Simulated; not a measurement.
# Cu2Ce2GaSn, PBE: a self-consistent calculation at fixed positions

Program: an electronic-structure code (development build), plane waves with its own PAW datasets. The cell is a crystal's, with a point defect. It was generated, and needn't be a real material.

## Input

Lengths are in Å, energies in eV and positions fractional. Keys for the starting density, mixing and convergence are left out.

```yaml
crystal:
  lattice:
    - [2.234215, 3.84483, 0.006745]
    - [-2.152923, 3.797896, -0.034246]
    - [0.070345, -0.027248, 7.787295]
  atoms:
    - { symbol: Cu, position: [0.330793, 0.338065, 0.250369] }
    - { symbol: Cu, position: [0.668276, 0.665586, 0.748303] }
    - { symbol: Ce, position: [0.987592, 0.007014, 0.00122] }
    - { symbol: Ce, position: [0.002297, 0.983185, 0.495042] }
    - { symbol: Ga, position: [0.332505, 0.337825, 0.749777] }
    - { symbol: Sn, position: [0.647136, 0.690363, 0.24817] }
kpoints:
  mp_grid: { grid: [5, 5, 3], shift: [0.0, 0.5, 0.5] }
magnetization:
  spin_polarized: false
scf:
  occupations: { method: fermi_dirac }
  lower_state_search: "off"
hamiltonian:
  pseudopotentials: { kind: paw }
  xc: pbe
basis:
  ecutwfc: 420
```

## Result

- Free energy: -36211.1678 eV per cell, -6035.1946 eV per atom (its zero depends on the PAW datasets)
- Energy extrapolated to zero smearing: -36210.9352 eV per cell
- Valence electrons: 89
- k-points at the start of the run: 38
- Spin: not polarised

Electrons near each atom are the smooth valence density's integral over a sphere (radii in Å: Cu 1.40, Ce 1.40, Ga 1.40, Sn 1.40). The spheres may overlap, only waves up to 11 Å⁻¹ are summed, and the values aren't ionic charges.

| Atom | Electrons |
|---|---|
| Cu 1 | 18.72 |
| Cu 2 | 18.54 |
| Ce 3 | 9.37 |
| Ce 4 | 9.36 |
| Ga 5 | 12.14 |
| Sn 6 | 12.59 |

Long-wave Fourier components of the smooth valence density, as its integral over the cell times exp(-iG·r), in electrons:

| h k l | d, Å | Re | Im |
|---|---|---|---|
| 0 0 1 | 7.786 | -0.10 | -0.93 |
| 0 0 2 | 3.893 | -39.3 | -0.21 |
| 1 0 0 | 3.840 | -13.9 | -0.70 |
| 1 1 0 | 3.821 | -13.2 | 1.57 |
| 0 1 0 | 3.769 | -12.8 | 0.98 |
| 1 0 1 | 3.461 | -11.1 | 0.88 |
| 1 1 -1 | 3.440 | -10.3 | 0.05 |
| 1 0 -1 | 3.427 | 11.1 | 0.14 |
| 1 1 1 | 3.420 | 10.5 | -0.68 |
| 0 1 -1 | 3.419 | 9.64 | 0.87 |
| 0 1 1 | 3.367 | -9.46 | -2.51 |
| 1 0 2 | 2.751 | 30.6 | 2.17 |
| 1 1 -2 | 2.737 | 29.9 | -1.21 |
| 0 1 -2 | 2.735 | 28.7 | 0.04 |

This state isn't known to be the ground state.
